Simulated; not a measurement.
# F3P2N2, PBE: a self-consistent calculation at fixed positions

Program: an electronic-structure code (development build), plane waves with its own PAW datasets. The cell is a crystal's, with a point defect. It was generated, and needn't be a real material.

## Input

Lengths are in Å, energies in eV and positions fractional. Keys for the starting density, mixing and convergence are left out.

```yaml
crystal:
  lattice:
    - [4.31574, 2.68959, -0.003873]
    - [4.314801, -2.688072, -0.040944]
    - [0.025064, -0.033488, -4.881201]
  atoms:
    - { symbol: F, position: [0.562603, 0.146887, 0.402382] }
    - { symbol: F, position: [0.161889, 0.60156, 0.91863] }
    - { symbol: F, position: [0.850254, 0.399964, 0.452182] }
    - { symbol: P, position: [0.104501, 0.878947, 0.976565] }
    - { symbol: P, position: [0.850734, 0.144333, 0.503666] }
    - { symbol: "N", position: [0.914541, 0.095512, 0.789656] }
    - { symbol: "N", position: [0.088093, 0.910306, 0.27973] }
kpoints:
  mp_grid: { grid: [4, 4, 4], shift: [0.5, 0.0, 0.5] }
magnetization:
  spin_polarized: false
scf:
  occupations: { method: fermi_dirac }
  lower_state_search: "off"
hamiltonian:
  pseudopotentials: { kind: paw }
  xc: pbe
total_charge: 1
basis:
  ecutwfc: 420
```

## Result

- Free energy: -4703.0382 eV per cell, -671.8626 eV per atom (its zero depends on the PAW datasets)
- Energy extrapolated to zero smearing: -4703.0382 eV per cell
- Valence electrons: 40
- k-points at the start of the run: 32
- Spin: not polarised

Electrons near each atom are the smooth valence density's integral over a sphere (radii in Å: F 0.96, P 1.39, N 1.02). The spheres may overlap, only waves up to 11 Å⁻¹ are summed, and the values aren't ionic charges.

| Atom | Electrons |
|---|---|
| F 1 | 6.80 |
| F 2 | 6.98 |
| F 3 | 7.04 |
| P 4 | 10.05 |
| P 5 | 11.19 |
| N 6 | 5.79 |
| N 7 | 5.35 |

Long-wave Fourier components of the smooth valence density, as its integral over the cell times exp(-iG·r), in electrons:

| h k l | d, Å | Re | Im |
|---|---|---|---|
| 0 0 1 | 4.881 | -5.54 | -2.14 |
| 1 0 0 | 4.565 | 12.6 | 2.62 |
| 0 1 0 | 4.563 | 4.79 | -5.42 |
| 1 1 0 | 4.315 | 12.8 | 6.14 |
| 0 1 1 | 3.362 | -3.18 | 8.86 |
| 1 0 -1 | 3.344 | 3.20 | -15.8 |
| 1 0 1 | 3.324 | 5.51 | -8.17 |
| 0 1 -1 | 3.305 | -0.74 | 14.1 |
| 1 1 1 | 3.249 | 0.78 | 7.20 |
| 1 1 -1 | 3.216 | 2.85 | 4.60 |
| 1 -1 0 | 2.689 | -11.2 | -2.16 |
| 2 1 0 | 2.537 | 14.7 | -5.39 |
| 1 2 0 | 2.536 | 3.10 | 3.88 |
| 0 0 2 | 2.440 | 4.34 | 13.7 |

This state isn't known to be the ground state.
